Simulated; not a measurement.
# Mg2Sb2Eu, a composed functional: a self-consistent calculation at fixed positions

Program: an electronic-structure code (development build), plane waves with its own PAW datasets. The cell matches entry 7222675 of the Crystallography Open Database, at 0.987 times its volume per atom.

## Input

Lengths are in Å, energies in eV and positions fractional. Keys for the starting density, mixing and convergence are left out.

```yaml
crystal:
  lattice:
    - [4.675221, 0.0, 0.0]
    - [-2.33761, 4.048861, 0.0]
    - [0.0, 0.0, 7.69146]
  atoms:
    - { symbol: Mg, position: [0.3333, 0.6667, 0.6308], spin: 0.0 }
    - { symbol: Mg, position: [0.6667, 0.3333, 0.3692], spin: 0.0 }
    - { symbol: Sb, position: [0.6667, 0.3333, 0.7471], spin: 0.0 }
    - { symbol: Sb, position: [0.3333, 0.6667, 0.2529], spin: 0.0 }
    - { symbol: Eu, position: [0.0, 0.0, 0.0], spin: 7.0 }
kpoints:
  mp_grid: { grid: [3, 3, 1], shift: [0, 0, 0] }
magnetization:
  spin_polarized: true
scf:
  occupations: { method: fermi_dirac }
hamiltonian:
  pseudopotentials: { kind: paw }
  xc: { exchange: pbe, correlation: pbe, exx: { coeff: 0.15 } }
basis:
  ecutwfc: 420
```

## Result

The hybrid ran on the mesh above. Its free energy and density were then corrected to a 5×5×3 mesh, by adding the change that a PBE run showed between the two meshes.

- Free energy: -25592.2566 eV per cell, -5118.4513 eV per atom (its zero depends on the PAW datasets)
- Valence electrons: 67
- k-points at the start of the run: 4
- Spin: collinear
- Total spin moment of the cell: about 7.0 μB

Electrons near each atom are the smooth valence density's integral over a sphere (radii in Å: Mg 1.40, Sb 1.40, Eu 1.40). The spheres may overlap, only waves up to 11 Å⁻¹ are summed, and the values aren't ionic charges. The spin moments are the program's own, from other spheres that don't overlap.

| Atom | Electrons | Spin moment, μB |
|---|---|---|
| Mg 1 | 8.90 | -0.01 |
| Mg 2 | 8.90 | -0.01 |
| Sb 3 | 13.30 | -0.02 |
| Sb 4 | 13.30 | -0.02 |
| Eu 5 | 14.81 | 6.93 |

Long-wave Fourier components of the smooth valence density, as its integral over the cell times exp(-iG·r), in electrons:

| h k l | d, Å | Re | Im |
|---|---|---|---|
| 0 0 1 | 7.691 | 2.13 | 0.00 |
| 0 1 0 | 4.049 | -6.95 | 0.00 |
| 1 0 0 | 4.049 | -6.95 | 0.00 |
| 1 -1 0 | 4.049 | -6.97 | 0.00 |
| 0 0 2 | 3.846 | -10.9 | 0.00 |
| 0 1 1 | 3.583 | 24.6 | 0.00 |
| 0 1 -1 | 3.583 | 8.43 | 0.00 |
| 1 0 1 | 3.583 | 8.43 | 0.00 |
| 1 0 -1 | 3.583 | 24.6 | 0.00 |
| 1 -1 1 | 3.583 | 24.7 | 0.00 |
| 1 -1 -1 | 3.583 | 8.44 | 0.00 |
| 0 1 2 | 2.788 | 29.3 | 0.00 |
| 0 1 -2 | 2.788 | 6.74 | 0.00 |
| 1 0 2 | 2.788 | 6.74 | 0.00 |

This state isn't known to be the ground state.
